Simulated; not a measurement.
# Ag2Ge2Ca, a composed functional: a self-consistent calculation at fixed positions

Program: an electronic-structure code (development build), plane waves with its own PAW datasets. The cell is a crystal's, with a point defect. It was generated, and needn't be a real material.

## Input

Lengths are in Å, energies in eV and positions fractional. Keys for the starting density, mixing and convergence are left out.

```yaml
crystal:
  lattice:
    - [-0.042634, 4.306992, 0.042652]
    - [4.285929, -0.042634, 0.042612]
    - [2.067865, 2.078346, -5.510082]
  atoms:
    - { symbol: Ag, position: [0.744089, 0.270459, 0.518879] }
    - { symbol: Ge, position: [0.324238, 0.75698, 0.469202] }
    - { symbol: Ag, position: [0.395351, 0.436878, 0.168101] }
    - { symbol: Ge, position: [0.572003, 0.571326, 0.76896] }
    - { symbol: Ca, position: [0.954406, 0.011235, 0.024122] }
kpoints:
  mp_grid: { grid: [5, 5, 3], shift: [0.0, 0.5, 0.5] }
magnetization:
  spin_polarized: false
scf:
  occupations: { method: fermi_dirac }
  lower_state_search: "off"
hamiltonian:
  pseudopotentials: { kind: paw }
  xc: { exchange: { slater: 0.83, b88: 0.17 }, correlation: pbe }
basis:
  ecutwfc: 420
```

## Result

- Free energy: -25045.8706 eV per cell, -5009.1741 eV per atom (its zero depends on the PAW datasets)
- Energy extrapolated to zero smearing: -25045.8404 eV per cell
- Valence electrons: 76
- k-points at the start of the run: 38
- Spin: not polarised

Electrons near each atom are the smooth valence density's integral over a sphere (radii in Å: Ag 1.40, Ge 1.40, Ca 1.40). The spheres may overlap, only waves up to 11 Å⁻¹ are summed, and the values aren't ionic charges.

| Atom | Electrons |
|---|---|
| Ag 1 | 18.19 |
| Ge 2 | 12.91 |
| Ag 3 | 18.34 |
| Ge 4 | 13.41 |
| Ca 5 | 8.43 |

Long-wave Fourier components of the smooth valence density, as its integral over the cell times exp(-iG·r), in electrons:

| h k l | d, Å | Re | Im |
|---|---|---|---|
| 0 0 1 | 5.551 | -11.0 | -3.90 |
| 1 0 0 | 4.042 | -20.8 | 2.71 |
| 0 1 0 | 4.024 | -18.4 | -5.12 |
| 1 0 1 | 3.988 | -11.2 | -6.82 |
| 0 1 1 | 3.971 | -5.77 | 1.70 |
| 1 -1 0 | 3.068 | 5.86 | 7.12 |
| 1 1 1 | 3.007 | 4.83 | 11.1 |
| 1 0 -1 | 2.834 | 17.1 | -5.35 |
| 0 1 -1 | 2.829 | 4.74 | 0.30 |
| 1 0 2 | 2.779 | 12.5 | 8.21 |
| 0 0 2 | 2.776 | 9.94 | -8.90 |
| 0 1 2 | 2.773 | 6.25 | 1.58 |
| 1 -1 1 | 2.685 | 34.3 | 0.31 |
| 1 -1 -1 | 2.685 | 26.7 | 2.69 |

This state isn't known to be the ground state.
